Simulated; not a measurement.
# Cs2TeBr6, r2SCAN: a self-consistent calculation at fixed positions

Program: an electronic-structure code (development build), plane waves with its own PAW datasets. The cell matches entry 1541441 of the Crystallography Open Database, at 1.017 times its volume per atom.

## Input

Lengths are in Å, energies in eV and positions fractional. Keys for the starting density, mixing and convergence are left out.

```yaml
crystal:
  lattice:
    - [0.0, 5.47439431, 5.47439431]
    - [5.47439431, 0.0, 5.47439431]
    - [5.47439431, 5.47439431, 0.0]
  atoms:
    - { symbol: Cs, position: [0.25, 0.25, 0.25] }
    - { symbol: Cs, position: [0.75, 0.75, 0.75] }
    - { symbol: Te, position: [0.0, 0.0, 0.0] }
    - { symbol: Br, position: [0.76, 0.24, 0.24] }
    - { symbol: Br, position: [0.24, 0.76, 0.24] }
    - { symbol: Br, position: [0.24, 0.76, 0.76] }
    - { symbol: Br, position: [0.76, 0.24, 0.76] }
    - { symbol: Br, position: [0.24, 0.24, 0.76] }
    - { symbol: Br, position: [0.76, 0.76, 0.24] }
kpoints:
  mp_grid: { grid: [3, 3, 3], shift: [0.0, 0.0, 0.0] }
magnetization:
  spin_polarized: false
scf:
  occupations: { method: fermi_dirac }
  lower_state_search: "off"
hamiltonian:
  pseudopotentials: { kind: paw }
  xc: r2scan
basis:
  ecutwfc: 500
```

## Result

- Free energy: -35134.7713 eV per cell, -3903.8635 eV per atom (its zero depends on the PAW datasets)
- Energy extrapolated to zero smearing: -35134.7713 eV per cell
- Valence electrons: 76
- k-points at the start of the run: 4
- Spin: not polarised

Electrons near each atom are the smooth valence density's integral over a sphere (radii in Å: Cs 1.40, Te 1.40, Br 1.40). The spheres may overlap, only waves up to 11 Å⁻¹ are summed, and the values aren't ionic charges.

| Atom | Electrons |
|---|---|
| Cs 1 | 6.67 |
| Cs 2 | 6.67 |
| Te 3 | 13.94 |
| Br 4 | 6.11 |
| Br 5 | 6.11 |
| Br 6 | 6.11 |
| Br 7 | 6.11 |
| Br 8 | 6.11 |
| Br 9 | 6.11 |

Long-wave Fourier components of the smooth valence density, as its integral over the cell times exp(-iG·r), in electrons:

| h k l | d, Å | Re | Im |
|---|---|---|---|
| 0 1 0 | 6.321 | 15.8 | 0.00 |
| 1 0 0 | 6.321 | 15.8 | 0.00 |
| 0 0 1 | 6.321 | 15.8 | 0.00 |
| 1 1 1 | 6.321 | 15.8 | 0.00 |
| 0 1 1 | 5.474 | 11.6 | 0.00 |
| 1 0 1 | 5.474 | 11.6 | 0.00 |
| 1 1 0 | 5.474 | 11.6 | 0.00 |
| 1 -1 0 | 3.871 | 11.7 | 0.00 |
| 0 1 -1 | 3.871 | 11.7 | 0.00 |
| 1 0 -1 | 3.871 | 11.7 | 0.00 |
| 1 2 1 | 3.871 | 11.7 | 0.00 |
| 2 1 1 | 3.871 | 11.7 | 0.00 |
| 1 1 2 | 3.871 | 11.7 | 0.00 |
| 0 2 1 | 3.301 | 9.49 | 0.00 |

This state isn't known to be the ground state.
